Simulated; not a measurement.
# As4Te6, PBE: a self-consistent calculation at fixed positions

Program: an electronic-structure code (development build), plane waves with its own PAW datasets. The cell is strained, with displaced atoms. It was generated, and needn't be a real material.

## Input

Lengths are in Å, energies in eV and positions fractional. Keys for the starting density, mixing and convergence are left out.

```yaml
crystal:
  lattice:
    - [-0.008587, 3.857885, 0.00579]
    - [6.889804, -1.944274, -0.016337]
    - [0.856063, -0.016068, -9.462317]
  atoms:
    - { symbol: As, position: [0.617735, 0.201532, 0.541716] }
    - { symbol: As, position: [0.40145, 0.795782, 0.458718] }
    - { symbol: As, position: [0.188352, 0.35627, 0.871787] }
    - { symbol: As, position: [0.793538, 0.560793, 0.09297] }
    - { symbol: Te, position: [0.111615, 0.070639, 0.731383] }
    - { symbol: Te, position: [0.915674, 0.915536, 0.28657] }
    - { symbol: Te, position: [0.83458, 0.540853, 0.684048] }
    - { symbol: Te, position: [0.303427, 0.470216, 0.31986] }
    - { symbol: Te, position: [0.434447, 0.754622, 0.944783] }
    - { symbol: Te, position: [0.645301, 0.251331, 0.044779] }
kpoints:
  mp_grid: { grid: [5, 3, 2], shift: [0.5, 0.5, 0.0] }
magnetization:
  spin_polarized: false
scf:
  occupations: { method: fermi_dirac }
  lower_state_search: "off"
hamiltonian:
  pseudopotentials: { kind: paw }
  xc: pbe
basis:
  ecutwfc: 420
```

## Result

- Free energy: -61300.0076 eV per cell, -6130.0008 eV per atom (its zero depends on the PAW datasets)
- Energy extrapolated to zero smearing: -61299.9693 eV per cell
- Valence electrons: 156
- k-points at the start of the run: 16
- Spin: not polarised

Electrons near each atom are the smooth valence density's integral over a sphere (radii in Å: As 1.40, Te 1.40). The spheres may overlap, only waves up to 11 Å⁻¹ are summed, and the values aren't ionic charges.

| Atom | Electrons |
|---|---|
| As 1 | 13.83 |
| As 2 | 13.98 |
| As 3 | 14.28 |
| As 4 | 14.43 |
| Te 5 | 14.20 |
| Te 6 | 14.15 |
| Te 7 | 14.07 |
| Te 8 | 14.06 |
| Te 9 | 14.14 |
| Te 10 | 14.45 |

Long-wave Fourier components of the smooth valence density, as its integral over the cell times exp(-iG·r), in electrons:

| h k l | d, Å | Re | Im |
|---|---|---|---|
| 0 0 1 | 9.461 | 5.10 | 3.81 |
| 0 1 0 | 6.856 | -15.5 | -3.45 |
| 0 1 1 | 5.812 | -0.88 | -2.64 |
| 0 1 -1 | 5.324 | -30.8 | -6.23 |
| 0 0 2 | 4.730 | 6.17 | 5.34 |
| 0 1 2 | 4.073 | -13.5 | 4.67 |
| 0 1 -2 | 3.736 | 8.80 | -3.98 |
| 1 -1 0 | 3.718 | -0.99 | -0.81 |
| 1 0 0 | 3.710 | -7.10 | 3.35 |
| 1 -1 -1 | 3.493 | -0.16 | 3.29 |
| 1 0 1 | 3.480 | 10.7 | 12.0 |
| 0 2 0 | 3.428 | -3.01 | 3.20 |
| 1 0 -1 | 3.428 | -5.22 | -2.05 |
| 1 -1 1 | 3.428 | 10.5 | -4.20 |

This state isn't known to be the ground state.
